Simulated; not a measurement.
# H4K2N2, a composed functional: a self-consistent calculation at fixed positions

Program: an electronic-structure code (development build), plane waves with its own PAW datasets. The cell is strained, with displaced atoms. It was generated, and needn't be a real material.

## Input

Lengths are in Å, energies in eV and positions fractional. Keys for the starting density, mixing and convergence are left out.

```yaml
crystal:
  lattice:
    - [4.48338, -0.07154, 0.031351]
    - [-0.060901, 4.1886, 0.007808]
    - [-0.572474, 0.022192, 6.312187]
  atoms:
    - { symbol: H, position: [0.294356, 0.049971, 0.880827] }
    - { symbol: H, position: [0.707859, 0.531101, 0.118774] }
    - { symbol: H, position: [0.714958, 0.967248, 0.123954] }
    - { symbol: H, position: [0.292333, 0.468994, 0.878902] }
    - { symbol: K, position: [0.231567, 0.25276, 0.294844] }
    - { symbol: K, position: [0.7812, 0.751801, 0.706118] }
    - { symbol: "N", position: [0.295734, 0.249398, 0.774434] }
    - { symbol: "N", position: [0.707048, 0.752515, 0.21968] }
kpoints:
  mp_grid: { grid: [3, 3, 2], shift: [0, 0, 0] }
magnetization:
  spin_polarized: false
scf:
  occupations: { method: fermi_dirac, width: 0.0297 }
hamiltonian:
  pseudopotentials: { kind: paw }
  xc:
    exchange: pbe
    correlation: pbe
    exx: [{ coeff: 0.399, omega: 0.905 }, { coeff: 0.031 }]
basis:
  ecutwfc: 420
```

## Result

The hybrid ran on the mesh above. Its free energy and density were then corrected to a 4×4×3 mesh, by adding the change that a PBE run showed between the two meshes.

- Free energy: -3910.1658 eV per cell, -488.7707 eV per atom (its zero depends on the PAW datasets)
- Valence electrons: 32
- k-points at the start of the run: 10
- Spin: not polarised

Electrons near each atom are the smooth valence density's integral over a sphere (radii in Å: H 0.66, K 1.40, N 1.02). The spheres may overlap, only waves up to 11 Å⁻¹ are summed, and the values aren't ionic charges.

| Atom | Electrons |
|---|---|
| H 1 | 0.89 |
| H 2 | 0.80 |
| H 3 | 0.87 |
| H 4 | 0.80 |
| K 5 | 7.82 |
| K 6 | 7.82 |
| N 7 | 5.01 |
| N 8 | 5.01 |

Long-wave Fourier components of the smooth valence density, as its integral over the cell times exp(-iG·r), in electrons:

| h k l | d, Å | Re | Im |
|---|---|---|---|
| 0 0 1 | 6.316 | -0.08 | 0.04 |
| 1 0 0 | 4.466 | -1.13 | -0.05 |
| 0 1 0 | 4.187 | 0.01 | -0.06 |
| 1 0 -1 | 3.799 | 0.52 | -0.17 |
| 1 0 1 | 3.511 | -3.15 | 0.53 |
| 0 1 1 | 3.497 | -2.50 | 0.21 |
| 0 1 -1 | 3.483 | 2.48 | 0.05 |
| 0 0 2 | 3.158 | -15.9 | -0.19 |
| 1 -1 0 | 3.102 | 17.9 | -0.28 |
| 1 1 0 | 3.010 | -17.4 | 0.69 |
| 1 -1 -1 | 2.853 | -4.66 | 0.08 |
| 1 1 -1 | 2.775 | 4.39 | -0.17 |
| 1 -1 1 | 2.719 | 2.11 | 0.09 |
| 1 0 -2 | 2.686 | -8.27 | 0.24 |

This state isn't known to be the ground state.
